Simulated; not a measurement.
# B2Ru3Fe, PBE: a self-consistent calculation at fixed positions

Program: an electronic-structure code (development build), plane waves with its own PAW datasets. The cell is a known structure type with other elements put in, then strained and with its atoms displaced. It was generated, and needn't be a real material.

## Input

Lengths are in Å, energies in eV and positions fractional. Keys for the starting density, mixing and convergence are left out.

```yaml
crystal:
  lattice:
    - [2.578409, 4.469171, 0.000214]
    - [-2.57791, 4.468883, -8.3e-05]
    - [0.000159, 4.1e-05, 2.767372]
  atoms:
    - { symbol: B, position: [0.33387, 0.357628, 0.010196] }
    - { symbol: B, position: [0.681376, 0.655618, 0.016627] }
    - { symbol: Ru, position: [0.499985, 0.485561, 0.498302] }
    - { symbol: Ru, position: [0.511925, 0.991567, 0.458632] }
    - { symbol: Ru, position: [0.002377, 0.512734, 0.45704] }
    - { symbol: Fe, position: [0.980009, 0.991276, 0.984889] }
kpoints:
  mp_grid: { grid: [4, 4, 6], shift: [0.5, 0.5, 0.0] }
magnetization:
  spin_polarized: false
scf:
  occupations: { method: fermi_dirac }
  lower_state_search: "off"
hamiltonian:
  pseudopotentials: { kind: paw }
  xc: pbe
basis:
  ecutwfc: 420
```

## Result

- Free energy: -22424.8253 eV per cell, -3737.4709 eV per atom (its zero depends on the PAW datasets)
- Energy extrapolated to zero smearing: -22424.7161 eV per cell
- Valence electrons: 70
- k-points at the start of the run: 48
- Spin: not polarised

Electrons near each atom are the smooth valence density's integral over a sphere (radii in Å: B 1.15, Ru 1.40, Fe 1.40). The spheres may overlap, only waves up to 11 Å⁻¹ are summed, and the values aren't ionic charges.

| Atom | Electrons |
|---|---|
| B 1 | 4.11 |
| B 2 | 3.95 |
| Ru 3 | 16.20 |
| Ru 4 | 15.97 |
| Ru 5 | 16.20 |
| Fe 6 | 15.40 |

Long-wave Fourier components of the smooth valence density, as its integral over the cell times exp(-iG·r), in electrons:

| h k l | d, Å | Re | Im |
|---|---|---|---|
| 1 1 0 | 4.469 | -1.07 | 5.24 |
| 1 0 0 | 4.467 | -1.02 | 2.55 |
| 0 1 0 | 4.466 | -1.44 | 1.38 |
| 0 0 1 | 2.767 | -12.9 | -4.04 |
| 2 1 0 | 2.580 | 3.78 | 2.14 |
| 1 2 0 | 2.580 | 3.94 | -1.10 |
| 1 -1 0 | 2.578 | 4.25 | 0.52 |
| 1 1 1 | 2.353 | 15.5 | 5.09 |
| 1 1 -1 | 2.353 | 15.4 | -4.50 |
| 1 0 1 | 2.353 | 16.1 | 1.79 |
| 0 1 -1 | 2.353 | 15.6 | -0.90 |
| 1 0 -1 | 2.352 | 16.0 | -0.19 |
| 0 1 1 | 2.352 | 16.1 | 1.46 |
| 2 2 0 | 2.235 | 28.1 | 3.18 |

This state isn't known to be the ground state.
